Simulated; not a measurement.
# H4O4Pb4Br4, PBE: a self-consistent calculation at fixed positions

Program: an electronic-structure code (development build), plane waves with its own PAW datasets. The cell is strained, with displaced atoms. It was generated, and needn't be a real material.

## Input

Lengths are in Å, energies in eV and positions fractional. Keys for the starting density, mixing and convergence are left out.

```yaml
crystal:
  lattice:
    - [7.482558, 0.306487, -0.002842]
    - [0.169531, 3.932503, 0.089095]
    - [-0.003853, 0.218399, 10.629884]
  atoms:
    - { symbol: H, position: [0.302298, 0.252422, 0.385799] }
    - { symbol: H, position: [0.205614, 0.75216, 0.888173] }
    - { symbol: H, position: [0.803712, 0.252383, 0.11084] }
    - { symbol: H, position: [0.702966, 0.747583, 0.614045] }
    - { symbol: O, position: [0.390278, 0.258348, 0.461832] }
    - { symbol: O, position: [0.116615, 0.751915, 0.960306] }
    - { symbol: O, position: [0.884363, 0.250983, 0.03521] }
    - { symbol: O, position: [0.623218, 0.750411, 0.541312] }
    - { symbol: Pb, position: [0.200273, 0.237539, 0.083209] }
    - { symbol: Pb, position: [0.300302, 0.750615, 0.582674] }
    - { symbol: Pb, position: [0.696246, 0.243247, 0.421383] }
    - { symbol: Pb, position: [0.807953, 0.75328, 0.914343] }
    - { symbol: Br, position: [0.041925, 0.750856, 0.312499] }
    - { symbol: Br, position: [0.451513, 0.244923, 0.817863] }
    - { symbol: Br, position: [0.546425, 0.753074, 0.175538] }
    - { symbol: Br, position: [0.943886, 0.226187, 0.681648] }
kpoints:
  mp_grid: { grid: [3, 5, 2], shift: [0.0, 0.5, 0.0] }
magnetization:
  spin_polarized: false
scf:
  occupations: { method: fermi_dirac }
  lower_state_search: "off"
hamiltonian:
  pseudopotentials: { kind: paw }
  xc: pbe
basis:
  ecutwfc: 420
```

## Result

- Free energy: -61098.0711 eV per cell, -3818.6294 eV per atom (its zero depends on the PAW datasets)
- Energy extrapolated to zero smearing: -61098.0711 eV per cell
- Valence electrons: 112
- k-points at the start of the run: 16
- Spin: not polarised

Electrons near each atom are the smooth valence density's integral over a sphere (radii in Å: H 0.66, O 0.95, Pb 1.40, Br 1.40). The spheres may overlap, only waves up to 11 Å⁻¹ are summed, and the values aren't ionic charges.

| Atom | Electrons |
|---|---|
| H 1 | 0.87 |
| H 2 | 0.93 |
| H 3 | 0.96 |
| H 4 | 1.03 |
| O 5 | 5.76 |
| O 6 | 5.78 |
| O 7 | 5.79 |
| O 8 | 5.81 |
| Pb 9 | 11.81 |
| Pb 10 | 11.79 |
| Pb 11 | 11.84 |
| Pb 12 | 11.84 |
| Br 13 | 6.04 |
| Br 14 | 6.05 |
| Br 15 | 6.05 |
| Br 16 | 6.06 |

Long-wave Fourier components of the smooth valence density, as its integral over the cell times exp(-iG·r), in electrons:

| h k l | d, Å | Re | Im |
|---|---|---|---|
| 0 0 1 | 10.622 | 0.21 | 0.75 |
| 1 0 0 | 7.462 | 0.23 | 0.51 |
| 1 0 -1 | 6.116 | 21.7 | -1.07 |
| 1 0 1 | 6.096 | 20.4 | -0.74 |
| 0 0 2 | 5.311 | 28.3 | -0.59 |
| 1 0 -2 | 4.334 | 18.4 | -0.36 |
| 1 0 2 | 4.320 | -19.4 | 0.93 |
| 0 1 0 | 3.920 | 1.99 | 0.10 |
| 2 0 0 | 3.731 | -14.9 | 1.05 |
| 0 1 1 | 3.730 | -9.16 | 0.56 |
| 0 1 -1 | 3.627 | 10.3 | 0.03 |
| 1 1 0 | 3.597 | 0.88 | 1.07 |
| 0 0 3 | 3.541 | -1.13 | 0.48 |
| 2 0 -1 | 3.524 | 13.2 | 1.36 |

This state isn't known to be the ground state.
